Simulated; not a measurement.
# K4P2Se8Au2, PBE: a self-consistent calculation at fixed positions

Program: an electronic-structure code (development build), plane waves with its own PAW datasets. The cell is a known structure type with other elements put in, then strained and with its atoms displaced. It was generated, and needn't be a real material.

## Input

Lengths are in Å, energies in eV and positions fractional. Keys for the starting density, mixing and convergence are left out.

```yaml
crystal:
  lattice:
    - [6.524893, 0.049165, -0.081281]
    - [0.050906, 6.706887, -0.089639]
    - [-0.562555, -0.128922, 9.468562]
  atoms:
    - { symbol: K, position: [0.452553, 0.241573, 0.828207] }
    - { symbol: K, position: [0.541398, 0.750592, 0.16779] }
    - { symbol: P, position: [0.271537, 0.244679, 0.281571] }
    - { symbol: P, position: [0.734958, 0.753581, 0.718514] }
    - { symbol: Se, position: [0.311258, 0.244188, 0.492426] }
    - { symbol: Se, position: [0.695821, 0.760373, 0.51036] }
    - { symbol: Se, position: [0.904275, 0.006906, 0.769935] }
    - { symbol: Se, position: [0.092148, 0.51206, 0.244865] }
    - { symbol: Se, position: [0.09148, 0.988159, 0.235599] }
    - { symbol: Se, position: [0.905289, 0.499583, 0.763539] }
    - { symbol: Au, position: [0.004042, 0.496288, 0.002642] }
    - { symbol: Au, position: [0.996814, 0.000727, 0.003352] }
    - { symbol: K, position: [0.800755, 0.239151, 0.458939] }
    - { symbol: K, position: [0.214101, 0.755096, 0.534867] }
    - { symbol: Se, position: [0.536197, 0.254851, 0.175037] }
    - { symbol: Se, position: [0.475632, 0.744303, 0.824724] }
kpoints:
  mp_grid: { grid: [3, 3, 2], shift: [0.5, 0.0, 0.0] }
magnetization:
  spin_polarized: false
scf:
  occupations: { method: fermi_dirac }
  lower_state_search: "off"
hamiltonian:
  pseudopotentials: { kind: paw }
  xc: pbe
basis:
  ecutwfc: 420
```

## Result

- Free energy: -77720.4077 eV per cell, -4857.5255 eV per atom (its zero depends on the PAW datasets)
- Energy extrapolated to zero smearing: -77720.4048 eV per cell
- Valence electrons: 212
- k-points at the start of the run: 10
- Spin: not polarised

Electrons near each atom are the smooth valence density's integral over a sphere (radii in Å: K 1.40, P 1.39, Se 1.40, Au 1.40). The spheres may overlap, only waves up to 11 Å⁻¹ are summed, and the values aren't ionic charges.

| Atom | Electrons |
|---|---|
| K 1 | 7.81 |
| K 2 | 7.82 |
| P 3 | 5.87 |
| P 4 | 6.21 |
| Se 5 | 15.40 |
| Se 6 | 15.43 |
| Se 7 | 15.57 |
| Se 8 | 15.39 |
| Se 9 | 15.52 |
| Se 10 | 15.50 |
| Au 11 | 18.00 |
| Au 12 | 18.13 |
| K 13 | 7.86 |
| K 14 | 7.87 |
| Se 15 | 15.27 |
| Se 16 | 15.33 |

Long-wave Fourier components of the smooth valence density, as its integral over the cell times exp(-iG·r), in electrons:

| h k l | d, Å | Re | Im |
|---|---|---|---|
| 0 0 1 | 9.458 | 14.5 | -0.69 |
| 0 1 0 | 6.705 | 1.92 | 1.05 |
| 1 0 0 | 6.508 | 31.9 | 1.28 |
| 1 0 -1 | 5.550 | 51.6 | 2.43 |
| 0 1 -1 | 5.539 | 21.0 | -0.37 |
| 0 1 1 | 5.403 | -22.8 | -0.20 |
| 1 0 1 | 5.191 | -4.42 | -0.31 |
| 0 0 2 | 4.729 | -12.2 | 0.97 |
| 1 1 0 | 4.701 | -15.3 | 1.82 |
| 1 -1 0 | 4.639 | 15.5 | 0.69 |
| 1 1 -1 | 4.333 | 1.22 | 1.95 |
| 1 -1 -1 | 4.220 | 2.05 | -1.25 |
| 1 -1 1 | 4.112 | -26.7 | 2.40 |
| 1 1 1 | 4.097 | 29.6 | -3.26 |

This state isn't known to be the ground state.
